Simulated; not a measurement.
# LiN6B3Eu4, PBE: a self-consistent calculation at fixed positions

Program: an electronic-structure code (development build), plane waves with its own PAW datasets. The cell is strained, with displaced atoms. It was generated, and needn't be a real material.

## Input

Lengths are in Å, energies in eV and positions fractional. Keys for the starting density, mixing and convergence are left out.

```yaml
crystal:
  lattice:
    - [-3.747036, 3.952755, 3.72829]
    - [3.712012, -4.095977, 3.836488]
    - [3.607776, 3.956718, -3.871513]
  atoms:
    - { symbol: Li, position: [0.008409, 0.991655, 0.004048] }
    - { symbol: "N", position: [0.996894, 0.315524, 0.334553] }
    - { symbol: "N", position: [0.311761, 0.002117, 0.312571] }
    - { symbol: "N", position: [0.002425, 0.69838, 0.698095] }
    - { symbol: "N", position: [0.683462, 0.974349, 0.642699] }
    - { symbol: "N", position: [0.343064, 0.313169, 0.986249] }
    - { symbol: "N", position: [0.692857, 0.725101, 0.009518] }
    - { symbol: B, position: [0.990023, 0.508071, 0.52117] }
    - { symbol: B, position: [0.502534, 0.028931, 0.491737] }
    - { symbol: B, position: [0.519078, 0.503819, 0.005625] }
    - { symbol: Eu, position: [0.512124, 0.503747, 0.481895] }
    - { symbol: Eu, position: [0.499927, 0.969922, 0.983735] }
    - { symbol: Eu, position: [0.988886, 0.006659, 0.53231] }
    - { symbol: Eu, position: [0.011154, 0.495294, 0.010594] }
kpoints:
  mp_grid: { grid: [4, 4, 4], shift: [0.0, 0.5, 0.5] }
magnetization:
  spin_polarized: false
scf:
  occupations: { method: fermi_dirac }
  lower_state_search: "off"
hamiltonian:
  pseudopotentials: { kind: paw }
  xc: pbe
basis:
  ecutwfc: 420
```

## Result

- Free energy: -38028.2660 eV per cell, -2716.3047 eV per atom (its zero depends on the PAW datasets)
- Energy extrapolated to zero smearing: -38026.5674 eV per cell
- Valence electrons: 110
- k-points at the start of the run: 32
- Spin: not polarised

Electrons near each atom are the smooth valence density's integral over a sphere (radii in Å: Li 1.40, N 1.02, B 1.15, Eu 1.40). The spheres may overlap, only waves up to 11 Å⁻¹ are summed, and the values aren't ionic charges.

| Atom | Electrons |
|---|---|
| Li 1 | 2.80 |
| N 2 | 4.92 |
| N 3 | 5.01 |
| N 4 | 5.12 |
| N 5 | 4.86 |
| N 6 | 5.08 |
| N 7 | 4.87 |
| B 8 | 4.31 |
| B 9 | 3.67 |
| B 10 | 3.98 |
| Eu 11 | 14.73 |
| Eu 12 | 14.74 |
| Eu 13 | 14.79 |
| Eu 14 | 14.71 |

Long-wave Fourier components of the smooth valence density, as its integral over the cell times exp(-iG·r), in electrons:

| h k l | d, Å | Re | Im |
|---|---|---|---|
| 0 1 -1 | 5.567 | 2.42 | -2.11 |
| 1 -1 0 | 5.470 | 3.19 | 3.75 |
| 1 0 0 | 5.364 | 1.66 | 1.87 |
| 1 0 -1 | 5.285 | 0.92 | -6.34 |
| 0 0 1 | 5.272 | 1.22 | 1.59 |
| 0 1 0 | 5.230 | 3.25 | 2.90 |
| 1 -1 1 | 3.951 | -28.6 | 2.38 |
| 1 1 -1 | 3.780 | -27.5 | -0.38 |
| 1 -1 -1 | 3.658 | -27.1 | -0.10 |
| 1 -2 1 | 3.235 | -8.40 | 2.30 |
| 2 -1 0 | 3.165 | -12.5 | 3.50 |
| 0 1 -2 | 3.163 | -10.1 | 4.50 |
| 0 2 -1 | 3.136 | -10.1 | 6.72 |
| 1 1 -2 | 3.120 | -12.5 | 1.68 |

This state isn't known to be the ground state.
